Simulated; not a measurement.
# O12Ni2V2Sr4, PBE +U: a self-consistent calculation at fixed positions

Program: an electronic-structure code (development build), plane waves with its own PAW datasets. The cell is a known structure type with other elements put in, at an estimated volume. It was generated, and needn't be a real material.

## Input

Lengths are in Å, energies in eV and positions fractional. Keys for the starting density, mixing and convergence are left out.

```yaml
crystal:
  lattice:
    - [2.76382606, 8.29147719, -3.93229811]
    - [5.52765113, 0.0, 0.0]
    - [-2.76382606, 2.76382506, 3.93229811]
  atoms:
    - { symbol: O, position: [0.3787, 0.2426, 0.8639] }
    - { symbol: O, position: [0.8787, 0.2426, 0.3639] }
    - { symbol: O, position: [0.1213, 0.7574, 0.6361] }
    - { symbol: O, position: [0.6213, 0.7574, 0.1361] }
    - { symbol: Ni, position: [0.25, 0.5, 0.25] }
    - { symbol: Ni, position: [0.75, 0.5, 0.75] }
    - { symbol: V, position: [0.0, 0.0, 0.0] }
    - { symbol: V, position: [0.5, 0.0, 0.5] }
    - { symbol: Sr, position: [0.125, 0.25, 0.625] }
    - { symbol: Sr, position: [0.625, 0.25, 0.125] }
    - { symbol: Sr, position: [0.375, 0.75, 0.875] }
    - { symbol: Sr, position: [0.875, 0.75, 0.375] }
    - { symbol: O, position: [0.10935, 0.2689, 0.10935] }
    - { symbol: O, position: [0.60935, 0.2689, 0.60935] }
    - { symbol: O, position: [0.13445, 0.7813, 0.13445] }
    - { symbol: O, position: [0.63445, 0.7813, 0.63445] }
    - { symbol: O, position: [0.39065, 0.7311, 0.39065] }
    - { symbol: O, position: [0.89065, 0.7311, 0.89065] }
    - { symbol: O, position: [0.36555, 0.2187, 0.36555] }
    - { symbol: O, position: [0.86555, 0.2187, 0.86555] }
kpoints:
  mp_grid: { grid: [2, 4, 4], shift: [0.5, 0.5, 0.0] }
magnetization:
  spin_polarized: true
scf:
  occupations: { method: fermi_dirac, width: 0.076 }
hamiltonian:
  pseudopotentials: { kind: paw }
  xc: pbe
  hubbard:
    projectors: all-electron-ortho-atomic
    sites:
      - { species: Ni, l: d, u_eff: 5.04 }
      - { species: V, l: d, u_eff: 2.7 }
basis:
  ecutwfc: 420
```

## Result

- Free energy: -38495.5099 eV per cell, -1924.7755 eV per atom (its zero depends on the PAW datasets)
- Energy extrapolated to zero smearing: -38495.4331 eV per cell
- Valence electrons: 174
- k-points at the start of the run: 16
- Spin: collinear
- Total spin moment of the cell: about 2.2 μB

Electrons near each atom are the smooth valence density's integral over a sphere (radii in Å: O 0.95, Ni 1.38, V 1.40, Sr 1.40). The spheres may overlap, only waves up to 11 Å⁻¹ are summed, and the values aren't ionic charges. The spin moments are the program's own, from other spheres that don't overlap.

| Atom | Electrons | Spin moment, μB |
|---|---|---|
| O 1 | 5.66 | -0.09 |
| O 2 | 5.66 | -0.09 |
| O 3 | 5.66 | -0.09 |
| O 4 | 5.66 | -0.09 |
| Ni 5 | 17.88 | 1.48 |
| Ni 6 | 17.88 | 1.48 |
| V 7 | 13.44 | 0.17 |
| V 8 | 13.44 | 0.17 |
| Sr 9 | 8.05 | 0.00 |
| Sr 10 | 8.05 | 0.00 |
| Sr 11 | 8.05 | 0.00 |
| Sr 12 | 8.05 | 0.00 |
| O 13 | 5.66 | -0.11 |
| O 14 | 5.66 | -0.11 |
| O 15 | 5.66 | -0.10 |
| O 16 | 5.66 | -0.10 |
| O 17 | 5.66 | -0.11 |
| O 18 | 5.66 | -0.11 |
| O 19 | 5.66 | -0.10 |
| O 20 | 5.66 | -0.10 |

Long-wave Fourier components of the smooth valence density, as its integral over the cell times exp(-iG·r), in electrons:

| h k l | d, Å | Re | Im |
|---|---|---|---|
| 2 0 0 | 4.522 | -8.00 | 0.00 |
| 1 1 -1 | 4.522 | -8.00 | 0.00 |
| 0 1 0 | 4.522 | -8.00 | 0.00 |
| 1 0 1 | 4.522 | -8.00 | 0.00 |
| 1 0 -1 | 3.932 | 45.1 | 0.00 |
| 1 -1 1 | 3.909 | 43.9 | 0.00 |
| 2 1 0 | 3.909 | 44.0 | 0.00 |
| 3 1 -1 | 2.772 | 40.1 | 0.00 |
| 2 -1 0 | 2.772 | 40.0 | 0.00 |
| 0 1 -2 | 2.772 | 40.0 | 0.00 |
| 1 1 1 | 2.772 | 40.0 | 0.00 |
| 1 2 -1 | 2.764 | 42.5 | 0.00 |
| 3 0 1 | 2.764 | 42.5 | 0.00 |
| 3 0 -1 | 2.369 | -11.2 | 0.00 |

This state isn't known to be the ground state.
